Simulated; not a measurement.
# Se2KPd2, a composed functional: a self-consistent calculation at fixed positions

Program: an electronic-structure code (development build), plane waves with its own PAW datasets. The cell is a known structure type with other elements put in, then strained and with its atoms displaced. It was generated, and needn't be a real material.

## Input

Lengths are in Å, energies in eV and positions fractional. Keys for the starting density, mixing and convergence are left out.

```yaml
crystal:
  lattice:
    - [0.002133, 3.84821, 0.0149]
    - [3.847234, 0.002133, -0.005018]
    - [1.933322, 1.899518, -6.599345]
  atoms:
    - { symbol: Se, position: [0.346507, 0.3644, 0.283317] }
    - { symbol: Se, position: [0.614023, 0.619792, 0.71851] }
    - { symbol: K, position: [0.978444, 0.975408, 0.997355] }
    - { symbol: Pd, position: [0.808958, 0.274413, 0.482182], spin: 1.0 }
    - { symbol: Pd, position: [0.255291, 0.744706, 0.488449], spin: 1.0 }
kpoints:
  mp_grid: { grid: [3, 3, 2], shift: [0, 0, 0] }
magnetization:
  spin_polarized: true
scf:
  occupations: { method: fermi_dirac }
hamiltonian:
  pseudopotentials: { kind: paw }
  xc:
    exchange: pbe
    correlation: pbe
    exx: { coeff: 0.266, omega: 0.211 }
basis:
  ecutwfc: 420
```

## Result

The hybrid ran on the mesh above. Its free energy and density were then corrected to a 5×5×3 mesh, by adding the change that a PBE run showed between the two meshes.

- Free energy: -26431.7386 eV per cell, -5286.3477 eV per atom (its zero depends on the PAW datasets)
- Valence electrons: 77
- k-points at the start of the run: 10
- Spin: collinear
- Total spin moment of the cell: about -0.7 μB

Electrons near each atom are the smooth valence density's integral over a sphere (radii in Å: Se 1.40, K 1.40, Pd 1.40). The spheres may overlap, only waves up to 11 Å⁻¹ are summed, and the values aren't ionic charges. The spin moments are the program's own, from other spheres that don't overlap.

| Atom | Electrons | Spin moment, μB |
|---|---|---|
| Se 1 | 15.69 | -0.03 |
| Se 2 | 15.31 | -0.13 |
| K 3 | 7.87 | -0.01 |
| Pd 4 | 17.92 | -0.16 |
| Pd 5 | 17.82 | -0.19 |

Long-wave Fourier components of the smooth valence density, as its integral over the cell times exp(-iG·r), in electrons:

| h k l | d, Å | Re | Im |
|---|---|---|---|
| 0 0 1 | 6.604 | -30.7 | -2.82 |
| 1 0 0 | 3.702 | -5.90 | -2.07 |
| 0 1 1 | 3.696 | -5.97 | 0.44 |
| 0 1 0 | 3.691 | -13.6 | 0.26 |
| 1 0 1 | 3.687 | -12.6 | -0.40 |
| 0 0 2 | 3.302 | 8.80 | 5.06 |
| 1 0 -1 | 2.909 | 18.9 | 4.20 |
| 0 1 2 | 2.901 | 23.1 | 1.50 |
| 0 1 -1 | 2.893 | 25.1 | 1.26 |
| 1 0 2 | 2.886 | 26.7 | 2.91 |
| 1 1 1 | 2.722 | 3.70 | 8.30 |
| 1 -1 0 | 2.719 | 3.65 | 4.48 |
| 1 -1 -1 | 2.521 | 19.0 | -5.17 |
| 1 1 0 | 2.520 | 21.3 | -4.05 |

This state isn't known to be the ground state.
